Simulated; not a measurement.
# CeAuGa3, r2SCAN: a self-consistent calculation at fixed positions

Program: an electronic-structure code (development build), plane waves with its own PAW datasets. The cell is a slab in vacuum. It was generated, and needn't be a real material.

## Input

Lengths are in Å, energies in eV and positions fractional. Keys for the starting density, mixing and convergence are left out.

```yaml
crystal:
  lattice:
    - [4.178711, 0.0, 0.0]
    - [-0.127166, 4.079361, 0.0]
    - [0.0, 0.0, 16.795906]
  atoms:
    - { symbol: Ce, position: [0.315142, 0.302319, 0.132892] }
    - { symbol: Au, position: [0.82226, 0.835486, 0.193197] }
    - { symbol: Ga, position: [0.320134, 0.846981, 0.286237] }
    - { symbol: Ga, position: [0.776878, 0.307918, 0.278199] }
    - { symbol: Ga, position: [0.828969, 0.831323, 0.042202] }
kpoints:
  mp_grid: { grid: [4, 5, 1], shift: [0.0, 0.0, 0.0] }
magnetization:
  spin_polarized: false
scf:
  occupations: { method: fermi_dirac, width: 0.0557 }
  lower_state_search: standard
hamiltonian:
  pseudopotentials: { kind: paw }
  xc: r2scan
basis:
  ecutwfc: 500
```

## Result

- Free energy: -31123.2043 eV per cell, -6224.6409 eV per atom (its zero depends on the PAW datasets)
- Energy extrapolated to zero smearing: -31123.1743 eV per cell
- Valence electrons: 70
- k-points at the start of the run: 11
- Spin: not polarised

Electrons near each atom are the smooth valence density's integral over a sphere (radii in Å: Ce 1.40, Au 1.40, Ga 1.40). The spheres may overlap, only waves up to 11 Å⁻¹ are summed, and the values aren't ionic charges.

| Atom | Electrons |
|---|---|
| Ce 1 | 9.32 |
| Au 2 | 18.28 |
| Ga 3 | 11.96 |
| Ga 4 | 12.10 |
| Ga 5 | 11.82 |

Long-wave Fourier components of the smooth valence density, as its integral over the cell times exp(-iG·r), in electrons:

| h k l | d, Å | Re | Im |
|---|---|---|---|
| 0 0 1 | 16.796 | 21.5 | -54.5 |
| 0 0 2 | 8.398 | -26.4 | -18.5 |
| 0 0 3 | 5.599 | -0.41 | 13.3 |
| 0 0 4 | 4.199 | 14.8 | -8.39 |
| 1 0 0 | 4.177 | 5.94 | 16.9 |
| 0 1 0 | 4.079 | 12.6 | 13.9 |
| 1 0 1 | 4.053 | 16.8 | 6.93 |
| 1 0 -1 | 4.053 | -4.96 | 12.2 |
| 0 1 1 | 3.964 | 13.3 | -0.15 |
| 0 1 -1 | 3.964 | -2.60 | 17.3 |
| 1 0 2 | 3.740 | 9.71 | -7.55 |
| 1 0 -2 | 3.740 | -5.46 | 3.04 |
| 0 1 2 | 3.669 | 3.42 | -3.19 |
| 0 1 -2 | 3.669 | -8.72 | 4.54 |

This state isn't known to be the ground state.
